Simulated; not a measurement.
# F6MgPd, PBE: a self-consistent calculation at fixed positions

Program: an electronic-structure code (development build), plane waves with its own PAW datasets. The cell is disordered. It was generated, and needn't be a real material.

## Input

Lengths are in Å, energies in eV and positions fractional. Keys for the starting density, mixing and convergence are left out.

```yaml
crystal:
  lattice:
    - [4.396476, 0.40669, -0.336894]
    - [0.861953, 5.072529, 1.278664]
    - [0.225165, 1.205587, 5.305804]
  atoms:
    - { symbol: F, position: [0.25714, 0.171222, 0.846574] }
    - { symbol: F, position: [0.676144, 0.282867, 0.919535] }
    - { symbol: F, position: [0.329761, 0.663681, 0.457121] }
    - { symbol: F, position: [0.56184, 0.909081, 0.750298] }
    - { symbol: F, position: [0.553005, 0.837179, 0.137329] }
    - { symbol: F, position: [0.42222, 0.075424, 0.330068] }
    - { symbol: Mg, position: [0.150097, 0.62797, 0.924586] }
    - { symbol: Pd, position: [0.830842, 0.295891, 0.455176] }
kpoints:
  mp_grid: { grid: [4, 4, 4], shift: [0.5, 0.0, 0.0] }
magnetization:
  spin_polarized: false
scf:
  occupations: { method: fermi_dirac }
  lower_state_search: "off"
hamiltonian:
  pseudopotentials: { kind: paw }
  xc: pbe
basis:
  ecutwfc: 420
```

## Result

- Free energy: -13733.2712 eV per cell, -1716.6589 eV per atom (its zero depends on the PAW datasets)
- Energy extrapolated to zero smearing: -13733.0785 eV per cell
- Valence electrons: 70
- k-points at the start of the run: 32
- Spin: not polarised

Electrons near each atom are the smooth valence density's integral over a sphere (radii in Å: F 0.96, Mg 1.40, Pd 1.40). The spheres may overlap, only waves up to 11 Å⁻¹ are summed, and the values aren't ionic charges.

| Atom | Electrons |
|---|---|
| F 1 | 6.51 |
| F 2 | 6.52 |
| F 3 | 6.52 |
| F 4 | 6.53 |
| F 5 | 6.46 |
| F 6 | 6.48 |
| Mg 7 | 8.32 |
| Pd 8 | 16.60 |

Long-wave Fourier components of the smooth valence density, as its integral over the cell times exp(-iG·r), in electrons:

| h k l | d, Å | Re | Im |
|---|---|---|---|
| 0 0 1 | 4.809 | -2.90 | 2.22 |
| 0 1 0 | 4.555 | 2.84 | -8.71 |
| 0 1 1 | 4.536 | 2.83 | 8.63 |
| 1 0 0 | 4.269 | -11.6 | 1.43 |
| 1 1 0 | 3.633 | 0.70 | -7.74 |
| 1 0 -1 | 3.432 | -6.40 | -9.77 |
| 1 1 1 | 3.345 | -16.9 | 9.97 |
| 1 0 1 | 2.997 | 0.78 | -3.98 |
| 1 -1 -1 | 2.916 | 5.89 | -7.83 |
| 1 -1 0 | 2.769 | -26.2 | 6.98 |
| 0 1 -1 | 2.729 | 0.62 | 7.65 |
| 0 1 2 | 2.717 | -2.09 | -9.59 |
| 1 1 -1 | 2.594 | -3.73 | 12.1 |
| 0 2 1 | 2.579 | 2.95 | -3.09 |

This state isn't known to be the ground state.
